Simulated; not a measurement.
# Cs2Au2Te2, LDA: a self-consistent calculation at fixed positions

Program: an electronic-structure code (development build), plane waves with its own PAW datasets. The cell is a known structure type with other elements put in, at an estimated volume, with no exact symmetry. It was generated, and needn't be a real material.

## Input

Lengths are in Å, energies in eV and positions fractional. Keys for the starting density, mixing and convergence are left out.

```yaml
crystal:
  lattice:
    - [6.17411573, -0.13654837, -0.02359324]
    - [-0.11711352, 5.35131564, -0.0038031]
    - [-0.02724422, -0.00512018, 7.38057574]
  atoms:
    - { symbol: Cs, position: [0.2479, 0.497662, 0.719734] }
    - { symbol: Cs, position: [0.751558, 0.506638, 0.284706] }
    - { symbol: Au, position: [0.989548, 0.000616, 0.991225] }
    - { symbol: Au, position: [0.494519, 0.009097, 0.001265] }
    - { symbol: Te, position: [0.249262, 0.989966, 0.298949] }
    - { symbol: Te, position: [0.749749, 0.013258, 0.711614] }
kpoints:
  mp_grid: { grid: [3, 4, 3], shift: [0.0, 0.5, 0.0] }
magnetization:
  spin_polarized: false
scf:
  occupations: { method: fermi_dirac, width: 0.0122 }
  lower_state_search: "off"
hamiltonian:
  pseudopotentials: { kind: paw }
  xc: lda
basis:
  ecutwfc: 420
```

## Result

- Free energy: -50397.6418 eV per cell, -8399.6070 eV per atom (its zero depends on the PAW datasets)
- Energy extrapolated to zero smearing: -50397.6418 eV per cell
- Valence electrons: 88
- k-points at the start of the run: 18
- Spin: not polarised

Electrons near each atom are the smooth valence density's integral over a sphere (radii in Å: Cs 1.40, Au 1.40, Te 1.40). The spheres may overlap, only waves up to 11 Å⁻¹ are summed, and the values aren't ionic charges.

| Atom | Electrons |
|---|---|
| Cs 1 | 6.66 |
| Cs 2 | 6.66 |
| Au 3 | 17.85 |
| Au 4 | 17.82 |
| Te 5 | 14.11 |
| Te 6 | 14.19 |

Long-wave Fourier components of the smooth valence density, as the integral over the cell of the density times exp(-iG·r), in electrons:

| h k l | d, Å | Re | Im |
|---|---|---|---|
| 0 0 1 | 7.380 | 24.1 | 1.11 |
| 1 0 0 | 6.170 | 0.17 | 0.51 |
| 0 1 0 | 5.347 | 46.7 | -1.09 |
| 1 0 -1 | 4.751 | 13.6 | 0.23 |
| 1 0 1 | 4.716 | -13.7 | 2.06 |
| 0 1 -1 | 4.334 | 23.3 | -1.79 |
| 0 1 1 | 4.327 | 27.3 | -0.07 |
| 1 -1 0 | 4.132 | -1.50 | -0.34 |
| 1 1 0 | 3.956 | 1.32 | 1.19 |
| 0 0 2 | 3.690 | 0.58 | 2.79 |
| 1 -1 -1 | 3.611 | 29.2 | 0.06 |
| 1 -1 1 | 3.599 | -28.3 | 0.95 |
| 1 1 -1 | 3.495 | 27.5 | 0.83 |
| 1 1 1 | 3.478 | -28.1 | 2.97 |

This state isn't known to be the ground state.
